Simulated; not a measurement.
# ErH2, a composed functional: a self-consistent calculation at fixed positions

Program: an electronic-structure code (development build), plane waves with its own PAW datasets. The cell is strained, with displaced atoms. It was generated, and needn't be a real material.

## Input

Lengths are in Å, energies in eV and positions fractional. Keys for the starting density, mixing and convergence are left out.

```yaml
crystal:
  lattice:
    - [-0.013747, 2.62799, 2.60765]
    - [2.5318, -0.012999, 2.606902]
    - [2.535105, 2.630546, -0.016303]
  atoms:
    - { symbol: Er, position: [0.964615, 0.047378, 0.023166] }
    - { symbol: H, position: [0.285752, 0.237541, 0.202271] }
    - { symbol: H, position: [0.734405, 0.820598, 0.673147] }
kpoints:
  mp_grid: { grid: [6, 6, 6], shift: [0.5, 0.5, 0.5] }
magnetization:
  spin_polarized: false
scf:
  occupations: { method: gaussian, width: 0.2669 }
  lower_state_search: standard
hamiltonian:
  pseudopotentials: { kind: paw }
  xc: { exchange: r2scan, correlation: pbe }
basis:
  ecutwfc: 500
```

## Result

- Free energy: -12128.6640 eV per cell, -4042.8880 eV per atom (its zero depends on the PAW datasets)
- Energy extrapolated to zero smearing: -12128.4641 eV per cell
- Valence electrons: 24
- k-points at the start of the run: 108
- Spin: not polarised

Electrons near each atom are the smooth valence density's integral over a sphere (radii in Å: Er 1.40, H 0.66). The spheres may overlap, only waves up to 11 Å⁻¹ are summed, and the values aren't ionic charges.

| Atom | Electrons |
|---|---|
| Er 1 | 20.03 |
| H 2 | 0.72 |
| H 3 | 0.72 |

Long-wave Fourier components of the smooth valence density, as its integral over the cell times exp(-iG·r), in electrons:

| h k l | d, Å | Re | Im |
|---|---|---|---|
| 0 0 1 | 3.006 | 14.3 | -2.14 |
| 1 0 0 | 3.003 | 13.9 | 3.21 |
| 0 1 0 | 3.001 | 14.3 | -4.34 |
| 1 1 1 | 2.981 | 14.1 | -3.16 |
| 1 0 1 | 2.636 | 11.9 | 0.56 |
| 1 1 0 | 2.615 | 11.8 | -0.64 |
| 0 1 1 | 2.540 | 10.3 | -5.86 |
| 0 1 -1 | 1.862 | 10.0 | -1.89 |
| 2 1 1 | 1.851 | 10.2 | 0.08 |
| 1 -1 0 | 1.833 | 8.81 | 4.69 |
| 1 0 -1 | 1.828 | 9.37 | 2.93 |
| 1 1 2 | 1.825 | 9.32 | -2.85 |
| 1 2 1 | 1.816 | 8.74 | -4.56 |
| 1 -1 1 | 1.586 | 6.61 | 2.56 |

This state isn't known to be the ground state.
